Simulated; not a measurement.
# PdFe6, r2SCAN: a self-consistent calculation at fixed positions

Program: an electronic-structure code (development build), plane waves with its own PAW datasets. The system is an isolated atom, molecule or cluster in a periodic box.

## Input

Lengths are in Å, energies in eV and positions fractional. Keys for the starting density, mixing and convergence are left out.

```yaml
crystal:
  lattice:
    - [14.636693, 0.0, 0.0]
    - [0.0, 14.636693, 0.0]
    - [0.0, 0.0, 14.636693]
  atoms:
    - { symbol: Pd, position: [0.5, 0.5, 0.5] }
    - { symbol: Fe, position: [0.630999319, 0.5, 0.630999319] }
    - { symbol: Fe, position: [0.630999319, 0.630999319, 0.5] }
    - { symbol: Fe, position: [0.369000681, 0.630999319, 0.5] }
    - { symbol: Fe, position: [0.5, 0.630999319, 0.369000681] }
    - { symbol: Fe, position: [0.369000681, 0.5, 0.369000681] }
    - { symbol: Fe, position: [0.369000681, 0.5, 0.630999319] }
kpoints:
  mp_grid: { grid: [1, 1, 1], shift: [0.0, 0.0, 0.0] }
magnetization:
  spin_polarized: false
scf:
  occupations: { method: fermi_dirac }
  lower_state_search: "off"
hamiltonian:
  pseudopotentials: { kind: paw }
  xc: r2scan
basis:
  ecutwfc: 500
```

## Result

- Free energy: -33865.0215 eV per cell, -4837.8602 eV per atom (its zero depends on the PAW datasets)
- Energy extrapolated to zero smearing: -33864.5753 eV per cell
- Valence electrons: 114
- k-points at the start of the run: 1
- Spin: not polarised

Electrons near each atom are the smooth valence density's integral over a sphere (radii in Å: Pd 1.40, Fe 1.40). The spheres may overlap, only waves up to 11 Å⁻¹ are summed, and the values aren't ionic charges.

| Atom | Electrons |
|---|---|
| Pd 1 | 17.09 |
| Fe 2 | 14.93 |
| Fe 3 | 14.97 |
| Fe 4 | 15.02 |
| Fe 5 | 15.05 |
| Fe 6 | 14.99 |
| Fe 7 | 14.91 |

Long-wave Fourier components of the smooth valence density, as its integral over the cell times exp(-iG·r), in electrons:

| h k l | d, Å | Re | Im |
|---|---|---|---|
| 0 0 1 | 14.637 | -92.0 | -0.03 |
| 0 1 0 | 14.637 | -96.9 | 34.6 |
| 1 0 0 | 14.637 | -87.0 | -11.5 |
| 0 1 1 | 10.350 | 85.5 | -33.9 |
| 0 1 -1 | 10.350 | 68.9 | -26.8 |
| 1 0 1 | 10.350 | 62.2 | 11.3 |
| 1 0 -1 | 10.350 | 78.7 | 4.11 |
| 1 1 0 | 10.350 | 73.9 | -15.5 |
| 1 -1 0 | 10.350 | 73.7 | 38.1 |
| 1 1 1 | 8.450 | -59.4 | 15.0 |
| 1 1 -1 | 8.450 | -59.3 | 15.3 |
| 1 -1 1 | 8.450 | -43.1 | -30.3 |
| 1 -1 -1 | 8.450 | -75.5 | -30.4 |
| 0 0 2 | 7.318 | 42.4 | 0.04 |

This state isn't known to be the ground state.
